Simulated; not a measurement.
# Na6Mo2O6N2, r2SCAN: a self-consistent calculation at fixed positions

Program: an electronic-structure code (development build), plane waves with its own PAW datasets. The cell matches entry 1533541 of the Crystallography Open Database, at 1.006 times its volume per atom.

## Input

Lengths are in Å, energies in eV and positions fractional. Keys for the starting density, mixing and convergence are left out.

```yaml
crystal:
  lattice:
    - [7.260618, 0.0, 0.0]
    - [0.0, 6.262149, 0.0]
    - [0.0, 0.0, 5.649741]
  atoms:
    - { symbol: Na, position: [0.244, 0.3277, 0.984] }
    - { symbol: Na, position: [0.256, 0.6723, 0.484] }
    - { symbol: Na, position: [0.756, 0.3277, 0.984] }
    - { symbol: Na, position: [0.744, 0.6723, 0.484] }
    - { symbol: Mo, position: [0.0, 0.8257, 0.0] }
    - { symbol: Mo, position: [0.5, 0.1743, 0.5] }
    - { symbol: O, position: [0.2056, 0.6902, 0.8975] }
    - { symbol: O, position: [0.2944, 0.3098, 0.3975] }
    - { symbol: O, position: [0.7944, 0.6902, 0.8975] }
    - { symbol: O, position: [0.7056, 0.3098, 0.3975] }
    - { symbol: Na, position: [0.5, 0.8386, 0.981] }
    - { symbol: Na, position: [0.0, 0.1614, 0.481] }
    - { symbol: "N", position: [0.5, 0.173, 0.8194] }
    - { symbol: "N", position: [0.0, 0.827, 0.3194] }
    - { symbol: O, position: [0.0, 0.101, 0.8975] }
    - { symbol: O, position: [0.5, 0.899, 0.3975] }
kpoints:
  mp_grid: { grid: [3, 3, 3], shift: [0.5, 0.0, 0.5] }
magnetization:
  spin_polarized: false
scf:
  occupations: { method: fermi_dirac }
  lower_state_search: "off"
hamiltonian:
  pseudopotentials: { kind: paw }
  xc: r2scan
basis:
  ecutwfc: 500
```

## Result

- Free energy: -23059.6809 eV per cell, -1441.2301 eV per atom (its zero depends on the PAW datasets)
- Energy extrapolated to zero smearing: -23059.6809 eV per cell
- Valence electrons: 128
- k-points at the start of the run: 8
- Spin: not polarised

Electrons near each atom are the smooth valence density's integral over a sphere (radii in Å: Na 1.40, Mo 1.40, O 0.95, N 1.02). The spheres may overlap, only waves up to 11 Å⁻¹ are summed, and the values aren't ionic charges.

| Atom | Electrons |
|---|---|
| Na 1 | 8.41 |
| Na 2 | 8.41 |
| Na 3 | 8.41 |
| Na 4 | 8.41 |
| Mo 5 | 14.05 |
| Mo 6 | 14.05 |
| O 7 | 5.75 |
| O 8 | 5.75 |
| O 9 | 5.75 |
| O 10 | 5.75 |
| Na 11 | 8.38 |
| Na 12 | 8.38 |
| N 13 | 4.94 |
| N 14 | 4.94 |
| O 15 | 5.75 |
| O 16 | 5.75 |

Long-wave Fourier components of the smooth valence density, as its integral over the cell times exp(-iG·r), in electrons:

| h k l | d, Å | Re | Im |
|---|---|---|---|
| 0 1 0 | 6.262 | 9.44 | 0.00 |
| 1 1 0 | 4.742 | 0.00 | 11.7 |
| 1 -1 0 | 4.742 | 0.00 | -11.7 |
| 1 0 1 | 4.459 | 15.9 | 0.29 |
| 1 0 -1 | 4.459 | 15.9 | -0.29 |
| 0 1 1 | 4.195 | 0.08 | 11.2 |
| 0 1 -1 | 4.195 | -0.08 | 11.2 |
| 1 1 1 | 3.632 | 3.36 | -0.74 |
| 1 1 -1 | 3.632 | 3.36 | 0.74 |
| 1 -1 1 | 3.632 | 3.36 | -0.74 |
| 1 -1 -1 | 3.632 | 3.36 | 0.74 |
| 2 0 0 | 3.630 | 4.35 | 0.00 |
| 2 1 0 | 3.141 | 44.1 | 0.00 |
| 2 -1 0 | 3.141 | 44.1 | 0.00 |

This state isn't known to be the ground state.
